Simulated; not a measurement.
# B3TlO6, PBE: a self-consistent calculation at fixed positions

Program: an electronic-structure code (development build), plane waves with its own PAW datasets. The cell is a known structure type with other elements put in, at an estimated volume. It was generated, and needn't be a real material.

## Input

Lengths are in Å, energies in eV and positions fractional. Keys for the starting density, mixing and convergence are left out.

```yaml
crystal:
  lattice:
    - [3.574533, 2.5081, 0.0]
    - [3.574533, -2.5081, 0.0]
    - [1.760462, 0.0, -6.296773]
  atoms:
    - { symbol: B, position: [0.709, 0.291, 0.5] }
    - { symbol: B, position: [0.308, 0.196, 0.306] }
    - { symbol: B, position: [0.804, 0.692, 0.694] }
    - { symbol: Tl, position: [0.0, 0.0, 0.0] }
    - { symbol: O, position: [0.395, 0.313, 0.451] }
    - { symbol: O, position: [0.687, 0.605, 0.549] }
    - { symbol: O, position: [0.498, 0.086, 0.124] }
    - { symbol: O, position: [0.914, 0.502, 0.876] }
    - { symbol: O, position: [0.793, 0.023, 0.684] }
    - { symbol: O, position: [0.977, 0.207, 0.316] }
kpoints:
  mp_grid: { grid: [5, 5, 3], shift: [0.5, 0.5, 0.5] }
magnetization:
  spin_polarized: false
scf:
  occupations: { method: fermi_dirac }
  lower_state_search: "off"
hamiltonian:
  pseudopotentials: { kind: paw }
  xc: pbe
basis:
  ecutwfc: 420
```

## Result

- Free energy: -15320.0847 eV per cell, -1532.0085 eV per atom (its zero depends on the PAW datasets)
- Energy extrapolated to zero smearing: -15320.0830 eV per cell
- Valence electrons: 58
- k-points at the start of the run: 24
- Spin: not polarised

Electrons near each atom are the smooth valence density's integral over a sphere (radii in Å: B 1.15, Tl 1.40, O 0.95). The spheres may overlap, only waves up to 11 Å⁻¹ are summed, and the values aren't ionic charges.

| Atom | Electrons |
|---|---|
| B 1 | 5.04 |
| B 2 | 5.29 |
| B 3 | 5.29 |
| Tl 4 | 11.18 |
| O 5 | 6.02 |
| O 6 | 6.02 |
| O 7 | 5.82 |
| O 8 | 5.82 |
| O 9 | 5.94 |
| O 10 | 5.94 |

Long-wave Fourier components of the smooth valence density, as its integral over the cell times exp(-iG·r), in electrons:

| h k l | d, Å | Re | Im |
|---|---|---|---|
| 0 0 1 | 6.297 | -0.44 | 0.00 |
| 0 1 0 | 4.054 | 7.92 | -11.6 |
| 1 0 0 | 4.054 | 7.92 | 11.6 |
| 1 0 1 | 3.685 | 0.58 | 1.52 |
| 0 1 1 | 3.685 | 0.58 | -1.52 |
| 1 1 0 | 3.442 | -0.74 | 0.00 |
| 1 1 1 | 3.435 | 0.36 | 0.00 |
| 0 1 -1 | 3.187 | 19.6 | 7.37 |
| 1 0 -1 | 3.187 | 19.6 | -7.37 |
| 0 0 2 | 3.148 | 7.98 | 0.00 |
| 1 1 -1 | 2.727 | 3.10 | 0.00 |
| 1 1 2 | 2.716 | 9.39 | 0.00 |
| 0 1 2 | 2.703 | 3.53 | -7.41 |
| 1 0 2 | 2.703 | 3.53 | 7.41 |

This state isn't known to be the ground state.
